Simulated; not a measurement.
# CsCdCl3, r2SCAN: a self-consistent calculation at fixed positions

Program: an electronic-structure code (development build), plane waves with its own PAW datasets. The cell matches entry 1010123 of the Crystallography Open Database, at 1.040 times its volume per atom.

## Input

Lengths are in Å, energies in eV and positions fractional. Keys for the starting density, mixing and convergence are left out.

```yaml
crystal:
  lattice:
    - [5.268687, 0.0, 0.0]
    - [0.0, 5.268687, 0.0]
    - [0.0, 0.0, 5.268687]
  atoms:
    - { symbol: Cs, position: [0.0, 0.0, 0.0] }
    - { symbol: Cd, position: [0.5, 0.5, 0.5] }
    - { symbol: Cl, position: [0.0, 0.5, 0.5] }
    - { symbol: Cl, position: [0.5, 0.0, 0.5] }
    - { symbol: Cl, position: [0.5, 0.5, 0.0] }
kpoints:
  mp_grid: { grid: [4, 4, 4], shift: [0.0, 0.0, 0.0] }
magnetization:
  spin_polarized: false
scf:
  occupations: { method: fermi_dirac }
  lower_state_search: "off"
hamiltonian:
  pseudopotentials: { kind: paw }
  xc: r2scan
basis:
  ecutwfc: 500
```

## Result

- Free energy: -17213.6343 eV per cell, -3442.7269 eV per atom (its zero depends on the PAW datasets)
- Energy extrapolated to zero smearing: -17213.6343 eV per cell
- Valence electrons: 50
- k-points at the start of the run: 10
- Spin: not polarised

Electrons near each atom are the smooth valence density's integral over a sphere (radii in Å: Cs 1.40, Cd 1.40, Cl 1.28). The spheres may overlap, only waves up to 11 Å⁻¹ are summed, and the values aren't ionic charges.

| Atom | Electrons |
|---|---|
| Cs 1 | 6.67 |
| Cd 2 | 18.53 |
| Cl 3 | 6.24 |
| Cl 4 | 6.24 |
| Cl 5 | 6.24 |

Long-wave Fourier components of the smooth valence density, as its integral over the cell times exp(-iG·r), in electrons:

| h k l | d, Å | Re | Im |
|---|---|---|---|
| 0 0 1 | 5.269 | -16.8 | 0.00 |
| 0 1 0 | 5.269 | -16.8 | 0.00 |
| 1 0 0 | 5.269 | -16.8 | 0.00 |
| 0 1 1 | 3.725 | 14.8 | 0.00 |
| 0 1 -1 | 3.725 | 14.8 | 0.00 |
| 1 0 1 | 3.725 | 14.8 | 0.00 |
| 1 0 -1 | 3.725 | 14.8 | 0.00 |
| 1 1 0 | 3.725 | 14.8 | 0.00 |
| 1 -1 0 | 3.725 | 14.8 | 0.00 |
| 1 1 1 | 3.042 | 0.33 | 0.00 |
| 1 1 -1 | 3.042 | 0.33 | 0.00 |
| 1 -1 1 | 3.042 | 0.33 | 0.00 |
| 1 -1 -1 | 3.042 | 0.33 | 0.00 |
| 0 0 2 | 2.634 | 23.0 | 0.00 |

This state isn't known to be the ground state.
